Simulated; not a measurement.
# Tl3AsS3, PBE: a self-consistent calculation at fixed positions

Program: an electronic-structure code (development build), plane waves with its own PAW datasets. The cell is strained, with displaced atoms. It was generated, and needn't be a real material.

## Input

Lengths are in Å, energies in eV and positions fractional. Keys for the starting density, mixing and convergence are left out.

```yaml
crystal:
  lattice:
    - [6.070326, -0.008599, -0.053177]
    - [-1.668235, 5.872119, -0.009755]
    - [-1.704239, -2.229413, 5.48426]
  atoms:
    - { symbol: Tl, position: [0.990628, 0.008429, 0.609724] }
    - { symbol: Tl, position: [0.620356, 0.973984, 0.005394] }
    - { symbol: Tl, position: [0.982784, 0.582758, 0.989255] }
    - { symbol: As, position: [0.455379, 0.445679, 0.440943] }
    - { symbol: S, position: [0.429527, 0.432142, 0.067238] }
    - { symbol: S, position: [0.054013, 0.4361, 0.421982] }
    - { symbol: S, position: [0.451788, 0.072997, 0.430655] }
kpoints:
  mp_grid: { grid: [4, 4, 4], shift: [0.5, 0.0, 0.5] }
magnetization:
  spin_polarized: false
scf:
  occupations: { method: fermi_dirac }
  lower_state_search: "off"
hamiltonian:
  pseudopotentials: { kind: paw }
  xc: pbe
basis:
  ecutwfc: 420
```

## Result

- Free energy: -41896.8437 eV per cell, -5985.2634 eV per atom (its zero depends on the PAW datasets)
- Energy extrapolated to zero smearing: -41896.8429 eV per cell
- Valence electrons: 72
- k-points at the start of the run: 32
- Spin: not polarised

Electrons near each atom are the smooth valence density's integral over a sphere (radii in Å: Tl 1.40, As 1.40, S 1.32). The spheres may overlap, only waves up to 11 Å⁻¹ are summed, and the values aren't ionic charges.

| Atom | Electrons |
|---|---|
| Tl 1 | 11.14 |
| Tl 2 | 11.15 |
| Tl 3 | 11.15 |
| As 4 | 14.10 |
| S 5 | 5.28 |
| S 6 | 5.20 |
| S 7 | 5.26 |

Long-wave Fourier components of the smooth valence density, as its integral over the cell times exp(-iG·r), in electrons:

| h k l | d, Å | Re | Im |
|---|---|---|---|
| 0 0 1 | 5.460 | -3.49 | -3.86 |
| 0 1 0 | 5.425 | -5.02 | -3.88 |
| 1 0 0 | 5.379 | -3.61 | 0.30 |
| 1 0 -1 | 4.899 | 6.19 | -1.60 |
| 0 1 -1 | 4.894 | 4.74 | 0.91 |
| 1 -1 0 | 4.859 | 6.22 | 2.39 |
| 1 -1 -1 | 3.646 | -20.4 | 0.00 |
| 1 1 -1 | 3.626 | -24.3 | 0.15 |
| 1 -1 1 | 3.614 | -20.6 | 3.55 |
| 0 1 1 | 3.274 | -1.17 | 18.5 |
| 1 0 1 | 3.252 | 0.51 | 18.8 |
| 1 1 0 | 3.249 | -1.17 | 15.8 |
| 1 0 -2 | 2.938 | -8.59 | 11.6 |
| 0 1 -2 | 2.928 | -8.45 | 12.4 |

This state isn't known to be the ground state.
